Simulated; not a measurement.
# P2Pd2Sr, LC-ωPBE: a self-consistent calculation at fixed positions

Program: an electronic-structure code (development build), plane waves with its own PAW datasets. The cell is strained, with displaced atoms. It was generated, and needn't be a real material.

## Input

Lengths are in Å, energies in eV and positions fractional. Keys for the starting density, mixing and convergence are left out.

```yaml
crystal:
  lattice:
    - [0.032557, 4.25497, -0.039551]
    - [4.156683, 0.032557, -0.030604]
    - [2.129688, 2.189083, -4.831293]
  atoms:
    - { symbol: P, position: [0.430103, 0.381386, 0.191895] }
    - { symbol: P, position: [0.651459, 0.578075, 0.762558] }
    - { symbol: Pd, position: [0.798993, 0.284562, 0.461241] }
    - { symbol: Pd, position: [0.185524, 0.698879, 0.519238] }
    - { symbol: Sr, position: [0.965943, 0.970623, 0.994138] }
kpoints:
  mp_grid: { grid: [3, 3, 3], shift: [0, 0, 0] }
magnetization:
  spin_polarized: false
scf:
  occupations: { method: fermi_dirac }
hamiltonian:
  pseudopotentials: { kind: paw }
  xc: lc_wpbe
basis:
  ecutwfc: 420
```

## Result

The hybrid ran on the mesh above. Its free energy and density were then corrected to a 5×5×4 mesh, by adding the change that a PBE run showed between the two meshes.

- Free energy: -19002.3928 eV per cell, -3800.4786 eV per atom (its zero depends on the PAW datasets)
- Valence electrons: 56
- k-points at the start of the run: 14
- Spin: not polarised

Electrons near each atom are the smooth valence density's integral over a sphere (radii in Å: P 1.39, Pd 1.40, Sr 1.40). The spheres may overlap, only waves up to 11 Å⁻¹ are summed, and the values aren't ionic charges.

| Atom | Electrons |
|---|---|
| P 1 | 4.97 |
| P 2 | 5.38 |
| Pd 3 | 17.58 |
| Pd 4 | 17.70 |
| Sr 5 | 8.15 |

Long-wave Fourier components of the smooth valence density, as its integral over the cell times exp(-iG·r), in electrons:

| h k l | d, Å | Re | Im |
|---|---|---|---|
| 0 0 1 | 4.795 | -21.0 | -1.34 |
| 1 0 1 | 3.916 | -3.25 | 1.49 |
| 1 0 0 | 3.862 | 11.5 | 2.82 |
| 0 1 1 | 3.834 | 4.31 | 0.54 |
| 0 1 0 | 3.793 | -5.76 | 0.13 |
| 1 1 1 | 2.996 | -13.1 | -1.44 |
| 1 -1 0 | 2.950 | -15.4 | -1.12 |
| 1 0 2 | 2.579 | 4.33 | 1.09 |
| 1 1 2 | 2.568 | 22.9 | 6.11 |
| 0 1 2 | 2.552 | 6.44 | 1.70 |
| 1 0 -1 | 2.533 | -5.92 | 0.36 |
| 0 1 -1 | 2.516 | 13.0 | 0.43 |
| 1 -1 1 | 2.516 | 24.0 | 1.23 |
| 1 1 0 | 2.514 | 19.9 | 2.98 |

This state isn't known to be the ground state.
